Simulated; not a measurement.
# Ca8O7, r2SCAN: a self-consistent calculation at fixed positions

Program: an electronic-structure code (development build), plane waves with its own PAW datasets. The cell is a crystal's, with a point defect. It was generated, and needn't be a real material.

## Input

Lengths are in Å, energies in eV and positions fractional. Keys for the starting density, mixing and convergence are left out.

```yaml
crystal:
  lattice:
    - [0.0, 4.80783584, 4.80783584]
    - [4.80783584, 0.0, 4.80783584]
    - [4.80783584, 4.80783584, 0.0]
  atoms:
    - { symbol: Ca, position: [0.0, 0.0, 0.0] }
    - { symbol: Ca, position: [0.0, 0.0, 0.5], spin: 0.1667 }
    - { symbol: Ca, position: [0.0, 0.5, 0.0], spin: 0.1667 }
    - { symbol: Ca, position: [0.0, 0.5, 0.5], spin: 0.1667 }
    - { symbol: Ca, position: [0.5, 0.0, 0.0], spin: 0.1667 }
    - { symbol: Ca, position: [0.5, 0.0, 0.5], spin: 0.1667 }
    - { symbol: Ca, position: [0.5, 0.5, 0.0], spin: 0.1667 }
    - { symbol: Ca, position: [0.5, 0.5, 0.5] }
    - { symbol: O, position: [0.25, 0.25, 0.25] }
    - { symbol: O, position: [0.25, 0.25, 0.75] }
    - { symbol: O, position: [0.25, 0.75, 0.25] }
    - { symbol: O, position: [0.25, 0.75, 0.75] }
    - { symbol: O, position: [0.75, 0.25, 0.25] }
    - { symbol: O, position: [0.75, 0.25, 0.75] }
    - { symbol: O, position: [0.75, 0.75, 0.25] }
kpoints:
  mp_grid: { grid: [3, 3, 3], shift: [0.0, 0.0, 0.0] }
magnetization:
  spin_polarized: true
scf:
  occupations: { method: fermi_dirac }
hamiltonian:
  pseudopotentials: { kind: paw }
  xc: r2scan
basis:
  ecutwfc: 500
total_charge: 1
```

## Result

- Free energy: -18589.5373 eV per cell, -1239.3025 eV per atom (its zero depends on the PAW datasets)
- Energy extrapolated to zero smearing: -18589.5370 eV per cell
- Valence electrons: 121
- k-points at the start of the run: 4
- Spin: collinear
- Total spin moment of the cell: about 1.0 μB

Electrons near each atom are the smooth valence density's integral over a sphere (radii in Å: Ca 1.40, O 0.95). The spheres may overlap, only waves up to 11 Å⁻¹ are summed, and the values aren't ionic charges. The spin moments are the program's own, from other spheres that don't overlap.

| Atom | Electrons | Spin moment, μB |
|---|---|---|
| Ca 1 | 8.61 | 0.00 |
| Ca 2 | 8.57 | 0.02 |
| Ca 3 | 8.57 | 0.02 |
| Ca 4 | 8.57 | 0.02 |
| Ca 5 | 8.57 | 0.02 |
| Ca 6 | 8.57 | 0.02 |
| Ca 7 | 8.57 | 0.02 |
| Ca 8 | 8.61 | 0.00 |
| O 9 | 5.67 | 0.02 |
| O 10 | 5.68 | 0.01 |
| O 11 | 5.68 | 0.01 |
| O 12 | 5.68 | 0.01 |
| O 13 | 5.68 | 0.01 |
| O 14 | 5.68 | 0.01 |
| O 15 | 5.68 | 0.01 |

Long-wave Fourier components of the smooth valence density, as its integral over the cell times exp(-iG·r), in electrons:

| h k l | d, Å | Re | Im |
|---|---|---|---|
| 0 0 1 | 5.552 | 0.00 | -5.77 |
| 0 1 0 | 5.552 | 0.00 | -5.77 |
| 1 0 0 | 5.552 | 0.00 | -5.77 |
| 1 1 1 | 5.552 | 0.00 | 5.77 |
| 0 1 1 | 4.808 | 5.68 | 0.00 |
| 1 0 1 | 4.808 | 5.68 | 0.00 |
| 1 1 0 | 4.808 | 5.68 | 0.00 |
| 0 1 -1 | 3.400 | -4.91 | 0.00 |
| 1 0 -1 | 3.400 | -4.91 | 0.00 |
| 1 1 2 | 3.400 | -4.91 | 0.00 |
| 1 2 1 | 3.400 | -4.91 | 0.00 |
| 1 -1 0 | 3.400 | -4.91 | 0.00 |
| 2 1 1 | 3.400 | -4.91 | 0.00 |
| 0 1 2 | 2.899 | 0.00 | 4.44 |

This state isn't known to be the ground state.
